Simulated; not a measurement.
# Al2C2Rh, revPBE: a self-consistent calculation at fixed positions

Program: an electronic-structure code (development build), plane waves with its own PAW datasets. The cell is a known structure type with other elements put in, then strained and with its atoms displaced. It was generated, and needn't be a real material.

## Input

Lengths are in Å, energies in eV and positions fractional. Keys for the starting density, mixing and convergence are left out.

```yaml
crystal:
  lattice:
    - [3.351344, -0.010489, -0.015404]
    - [-1.684755, 2.866688, -0.050251]
    - [-0.026533, -0.115269, 5.722503]
  atoms:
    - { symbol: Al, position: [0.340882, 0.68458, 0.377687] }
    - { symbol: Al, position: [0.678703, 0.326495, 0.613917] }
    - { symbol: C, position: [0.344765, 0.668596, 0.727171] }
    - { symbol: C, position: [0.668522, 0.337473, 0.263718] }
    - { symbol: Rh, position: [0.003626, 0.986023, 0.99891] }
kpoints:
  mp_grid: { grid: [6, 6, 3], shift: [0.5, 0.0, 0.0] }
magnetization:
  spin_polarized: false
scf:
  occupations: { method: cold, width: 0.0587 }
  lower_state_search: "off"
hamiltonian:
  pseudopotentials: { kind: paw }
  xc: revpbe
basis:
  ecutwfc: 420
```

## Result

- Free energy: -7987.7189 eV per cell, -1597.5438 eV per atom (its zero depends on the PAW datasets)
- Energy extrapolated to zero smearing: -7987.7190 eV per cell
- Valence electrons: 31
- k-points at the start of the run: 54
- Spin: not polarised

Electrons near each atom are the smooth valence density's integral over a sphere (radii in Å: Al 1.40, C 1.06, Rh 1.40). The spheres may overlap, only waves up to 11 Å⁻¹ are summed, and the values aren't ionic charges.

| Atom | Electrons |
|---|---|
| Al 1 | 3.31 |
| Al 2 | 3.31 |
| C 3 | 3.91 |
| C 4 | 3.91 |
| Rh 5 | 16.05 |

Long-wave Fourier components of the smooth valence density, as its integral over the cell times exp(-iG·r), in electrons:

| h k l | d, Å | Re | Im |
|---|---|---|---|
| 0 0 1 | 5.719 | 11.2 | 0.01 |
| 1 -1 0 | 2.900 | 7.58 | -1.09 |
| 1 0 0 | 2.883 | 7.45 | -0.11 |
| 0 1 0 | 2.860 | 7.53 | 0.96 |
| 0 0 2 | 2.859 | 5.97 | -0.12 |
| 1 0 -1 | 2.604 | 6.71 | -0.10 |
| 0 1 -1 | 2.600 | 13.0 | 0.60 |
| 1 -1 1 | 2.599 | 6.51 | -1.00 |
| 1 -1 -1 | 2.574 | 13.0 | -1.28 |
| 1 0 1 | 2.546 | 12.7 | -0.19 |
| 0 1 1 | 2.517 | 6.31 | 0.83 |
| 0 1 -2 | 2.064 | 7.37 | 0.49 |
| 1 0 -2 | 2.060 | 9.03 | -0.45 |
| 1 -1 2 | 2.049 | 8.83 | -0.61 |

This state isn't known to be the ground state.
